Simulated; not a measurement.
# Zn7F16, r2SCAN: a self-consistent calculation at fixed positions

Program: an electronic-structure code (development build), plane waves with its own PAW datasets. The cell is a crystal's, with a point defect. It was generated, and needn't be a real material.

## Input

Lengths are in Å, energies in eV and positions fractional. Keys for the starting density, mixing and convergence are left out.

```yaml
crystal:
  lattice:
    - [4.72749179, 4.72749179, 0.0]
    - [-4.72749179, 4.72749179, 0.0]
    - [0.0, 0.0, 6.24028916]
  atoms:
    - { symbol: Zn, position: [0.0, 0.0, 0.5] }
    - { symbol: Zn, position: [0.5, 0.5, 0.0] }
    - { symbol: Zn, position: [0.5, 0.5, 0.5] }
    - { symbol: Zn, position: [0.5, 0.0, 0.25] }
    - { symbol: Zn, position: [0.5, 0.0, 0.75] }
    - { symbol: Zn, position: [0.0, 0.5, 0.25] }
    - { symbol: Zn, position: [0.0, 0.5, 0.75] }
    - { symbol: F, position: [0.310292872, 0.0, 0.0], spin: 0.1667 }
    - { symbol: F, position: [0.304, 0.0, 0.5] }
    - { symbol: F, position: [0.804, 0.5, 0.0] }
    - { symbol: F, position: [0.804, 0.5, 0.5] }
    - { symbol: F, position: [0.689707128, 0.0, 0.0], spin: 0.1667 }
    - { symbol: F, position: [0.696, 0.0, 0.5] }
    - { symbol: F, position: [0.196, 0.5, 0.0] }
    - { symbol: F, position: [0.196, 0.5, 0.5] }
    - { symbol: F, position: [0.5, 0.696, 0.25] }
    - { symbol: F, position: [0.5, 0.696, 0.75] }
    - { symbol: F, position: [0.0, 0.200047404, 0.255162506], spin: 0.1667 }
    - { symbol: F, position: [0.0, 0.200047404, 0.744837494], spin: 0.1667 }
    - { symbol: F, position: [0.5, 0.304, 0.25] }
    - { symbol: F, position: [0.5, 0.304, 0.75] }
    - { symbol: F, position: [0.0, 0.799952596, 0.255162506], spin: 0.1667 }
    - { symbol: F, position: [0.0, 0.799952596, 0.744837494], spin: 0.1667 }
kpoints:
  mp_grid: { grid: [3, 3, 3], shift: [0.0, 0.0, 0.5] }
magnetization:
  spin_polarized: true
scf:
  occupations: { method: gaussian, width: 0.0673 }
hamiltonian:
  pseudopotentials: { kind: paw }
  xc: r2scan
basis:
  ecutwfc: 500
total_charge: -1
```

## Result

- Free energy: -36240.3539 eV per cell, -1575.6676 eV per atom (its zero depends on the PAW datasets)
- Energy extrapolated to zero smearing: -36240.3452 eV per cell
- Valence electrons: 197
- k-points at the start of the run: 8
- Spin: collinear
- Total spin moment of the cell: about 1.1 μB

Electrons near each atom are the smooth valence density's integral over a sphere (radii in Å: Zn 1.40, F 0.96). The spheres may overlap, only waves up to 11 Å⁻¹ are summed, and the values aren't ionic charges. The spin moments are the program's own, from other spheres that don't overlap.

| Atom | Electrons | Spin moment, μB |
|---|---|---|
| Zn 1 | 11.52 | 0.10 |
| Zn 2 | 11.55 | 0.00 |
| Zn 3 | 11.58 | 0.00 |
| Zn 4 | 11.61 | 0.03 |
| Zn 5 | 11.61 | 0.03 |
| Zn 6 | 11.60 | 0.05 |
| Zn 7 | 11.60 | 0.05 |
| F 8 | 6.70 | 0.13 |
| F 9 | 6.77 | 0.01 |
| F 10 | 6.77 | 0.02 |
| F 11 | 6.78 | 0.01 |
| F 12 | 6.70 | 0.13 |
| F 13 | 6.77 | 0.01 |
| F 14 | 6.77 | 0.02 |
| F 15 | 6.78 | 0.01 |
| F 16 | 6.78 | 0.00 |
| F 17 | 6.78 | 0.00 |
| F 18 | 6.70 | 0.10 |
| F 19 | 6.70 | 0.10 |
| F 20 | 6.78 | 0.00 |
| F 21 | 6.78 | 0.00 |
| F 22 | 6.70 | 0.10 |
| F 23 | 6.70 | 0.10 |

Long-wave Fourier components of the smooth valence density, as its integral over the cell times exp(-iG·r), in electrons:

| h k l | d, Å | Re | Im |
|---|---|---|---|
| 0 1 0 | 6.686 | -11.2 | 0.00 |
| 1 0 0 | 6.686 | -11.1 | 0.00 |
| 0 0 1 | 6.240 | -11.3 | 0.00 |
| 1 1 0 | 4.728 | -11.0 | 0.00 |
| 1 -1 0 | 4.728 | -11.0 | 0.00 |
| 0 1 1 | 4.562 | -9.91 | 0.00 |
| 0 1 -1 | 4.562 | -9.91 | 0.00 |
| 1 0 1 | 4.562 | -11.1 | 0.00 |
| 1 0 -1 | 4.562 | -11.1 | 0.00 |
| 1 1 1 | 3.768 | -9.83 | 0.00 |
| 1 1 -1 | 3.768 | -9.83 | 0.00 |
| 1 -1 1 | 3.768 | -9.83 | 0.00 |
| 1 -1 -1 | 3.768 | -9.83 | 0.00 |
| 0 2 0 | 3.343 | 70.7 | 0.00 |

This state isn't known to be the ground state.
